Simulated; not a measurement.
# YOs2Si2Mg2In2, r2SCAN +U: a self-consistent calculation at fixed positions

Program: an electronic-structure code (development build), plane waves with its own PAW datasets. The cell is a stack of two films. It was generated, and needn't be a real material.

## Input

Lengths are in Å, energies in eV and positions fractional. Keys for the starting density, mixing and convergence are left out.

```yaml
crystal:
  lattice:
    - [4.435052, -0.030625, -0.011795]
    - [0.029964, -4.267309, 0.012956]
    - [-0.027747, -0.03115, 10.452258]
  atoms:
    - { symbol: "Y", position: [0.831246, 0.894123, 0.041541] }
    - { symbol: Os, position: [0.309229, 0.852587, 0.254384], spin: 2.0 }
    - { symbol: Os, position: [0.735639, 0.363837, 0.25783], spin: 2.0 }
    - { symbol: Si, position: [0.318357, 0.381147, 0.158106] }
    - { symbol: Si, position: [0.784363, 0.804232, 0.382283] }
    - { symbol: Mg, position: [0.74653, 0.829187, 0.620057] }
    - { symbol: Mg, position: [0.144547, 0.741974, 0.854062] }
    - { symbol: In, position: [0.719265, 0.267487, 0.856987] }
    - { symbol: In, position: [0.291843, 0.224447, 0.594976] }
kpoints:
  mp_grid: { grid: [4, 4, 2], shift: [0.5, 0.0, 0.0] }
magnetization:
  spin_polarized: true
scf:
  occupations: { method: fermi_dirac }
hamiltonian:
  pseudopotentials: { kind: paw }
  xc: r2scan
  hubbard:
    projectors: all-electron-ortho-atomic
    sites: [{ species: Os, l: d, u_eff: 3.26 }]
basis:
  ecutwfc: 500
```

## Result

- Free energy: -42999.9208 eV per cell, -4777.7690 eV per atom (its zero depends on the PAW datasets)
- Energy extrapolated to zero smearing: -42999.8443 eV per cell
- Valence electrons: 97
- k-points at the start of the run: 16
- Spin: collinear
- Total spin moment of the cell: about 0.9 μB

Electrons near each atom are the smooth valence density's integral over a sphere (radii in Å: Y 1.40, Os 1.40, Si 1.40, Mg 1.40, In 1.40). The spheres may overlap, only waves up to 11 Å⁻¹ are summed, and the values aren't ionic charges. The spin moments are the program's own, from other spheres that don't overlap.

| Atom | Electrons | Spin moment, μB |
|---|---|---|
| Y 1 | 9.04 | -0.02 |
| Os 2 | 15.03 | 0.06 |
| Os 3 | 15.13 | 0.53 |
| Si 4 | 4.18 | 0.00 |
| Si 5 | 3.54 | -0.02 |
| Mg 6 | 9.00 | 0.00 |
| Mg 7 | 9.03 | 0.00 |
| In 8 | 11.66 | 0.00 |
| In 9 | 11.38 | 0.01 |

Long-wave Fourier components of the smooth valence density, as its integral over the cell times exp(-iG·r), in electrons:

| h k l | d, Å | Re | Im |
|---|---|---|---|
| 0 0 1 | 10.452 | 4.30 | -7.84 |
| 0 0 2 | 5.226 | -20.2 | -1.63 |
| 1 0 0 | 4.435 | -1.95 | 9.42 |
| 0 1 0 | 4.267 | 8.17 | 1.69 |
| 1 0 -1 | 4.090 | 7.28 | 0.97 |
| 1 0 1 | 4.074 | 6.18 | 12.8 |
| 0 1 1 | 3.959 | 2.40 | 6.07 |
| 0 1 -1 | 3.942 | -3.79 | 1.33 |
| 0 0 3 | 3.484 | -2.07 | 35.8 |
| 1 0 -2 | 3.390 | 8.83 | -2.46 |
| 1 0 2 | 3.372 | 3.00 | 5.98 |
| 0 1 2 | 3.315 | 5.78 | -6.76 |
| 0 1 -2 | 3.295 | 6.10 | 7.61 |
| 1 1 0 | 3.096 | 9.56 | 2.90 |

This state isn't known to be the ground state.
